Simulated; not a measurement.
# NiSe5Ag4Ti2, PBE: a self-consistent calculation at fixed positions

Program: an electronic-structure code (development build), plane waves with its own PAW datasets. The cell is a crystal's, with a point defect. It was generated, and needn't be a real material.

## Input

Lengths are in Å, energies in eV and positions fractional. Keys for the starting density, mixing and convergence are left out.

```yaml
crystal:
  lattice:
    - [-0.038601, 3.809726, -0.026608]
    - [9.471533, -2.000786, 0.112067]
    - [0.626515, 0.040107, -6.657705]
  atoms:
    - { symbol: Ni, position: [0.412326, 0.828921, 0.860482], spin: 2.0 }
    - { symbol: Se, position: [0.59108, 0.170199, 0.084956] }
    - { symbol: Se, position: [0.046375, 0.151833, 0.659223] }
    - { symbol: Se, position: [0.919686, 0.809226, 0.286768] }
    - { symbol: Ag, position: [0.920457, 0.922473, 0.655704] }
    - { symbol: Ag, position: [0.13239, 0.111511, 0.341474] }
    - { symbol: Ag, position: [0.293061, 0.559438, 0.957615] }
    - { symbol: Ag, position: [0.614559, 0.396844, 0.104144] }
    - { symbol: Ti, position: [0.406235, 0.726779, 0.554027], spin: -1.0 }
    - { symbol: Ti, position: [0.697629, 0.271846, 0.443079], spin: -1.0 }
    - { symbol: Se, position: [0.156079, 0.474004, 0.289566] }
    - { symbol: Se, position: [0.806479, 0.511006, 0.720736] }
kpoints:
  mp_grid: { grid: [5, 2, 3], shift: [0.0, 0.0, 0.0] }
magnetization:
  spin_polarized: true
scf:
  occupations: { method: cold, width: 0.0289 }
hamiltonian:
  pseudopotentials: { kind: paw }
  xc: pbe
total_charge: -2
basis:
  ecutwfc: 420
```

## Result

- Free energy: -68518.4054 eV per cell, -5709.8671 eV per atom (its zero depends on the PAW datasets)
- Energy extrapolated to zero smearing: -68518.4053 eV per cell
- Valence electrons: 200
- k-points at the start of the run: 16
- Spin: collinear
- Total spin moment of the cell: about -2.0 μB

Electrons near each atom are the smooth valence density's integral over a sphere (radii in Å: Ni 1.38, Se 1.40, Ag 1.40, Ti 1.40). The spheres may overlap, only waves up to 11 Å⁻¹ are summed, and the values aren't ionic charges. The spin moments are the program's own, from other spheres that don't overlap.

| Atom | Electrons | Spin moment, μB |
|---|---|---|
| Ni 1 | 17.66 | -0.25 |
| Se 2 | 15.52 | 0.00 |
| Se 3 | 15.77 | 0.02 |
| Se 4 | 15.07 | 0.01 |
| Ag 5 | 18.68 | -0.01 |
| Ag 6 | 18.65 | -0.01 |
| Ag 7 | 18.62 | 0.00 |
| Ag 8 | 18.92 | 0.00 |
| Ti 9 | 10.91 | -0.56 |
| Ti 10 | 11.30 | -0.64 |
| Se 11 | 15.56 | 0.01 |
| Se 12 | 15.21 | 0.02 |

Long-wave Fourier components of the smooth valence density, as its integral over the cell times exp(-iG·r), in electrons:

| h k l | d, Å | Re | Im |
|---|---|---|---|
| 0 1 0 | 9.418 | -4.89 | -5.23 |
| 0 0 1 | 6.663 | -2.69 | -2.48 |
| 0 1 1 | 5.667 | -55.1 | 11.2 |
| 0 1 -1 | 5.237 | 1.55 | -7.95 |
| 0 2 0 | 4.709 | 4.89 | 2.70 |
| 0 2 1 | 4.007 | 10.9 | 14.2 |
| 1 -1 0 | 3.749 | 5.76 | 3.08 |
| 1 0 0 | 3.718 | 8.51 | -2.10 |
| 0 2 -1 | 3.703 | 11.7 | -2.98 |
| 0 0 2 | 3.332 | -16.9 | -6.23 |
| 1 0 1 | 3.289 | -44.7 | -6.16 |
| 1 -2 0 | 3.288 | 48.6 | 0.39 |
| 1 -1 -1 | 3.272 | -8.72 | 1.60 |
| 1 -1 1 | 3.263 | -42.8 | -7.47 |

This state isn't known to be the ground state.
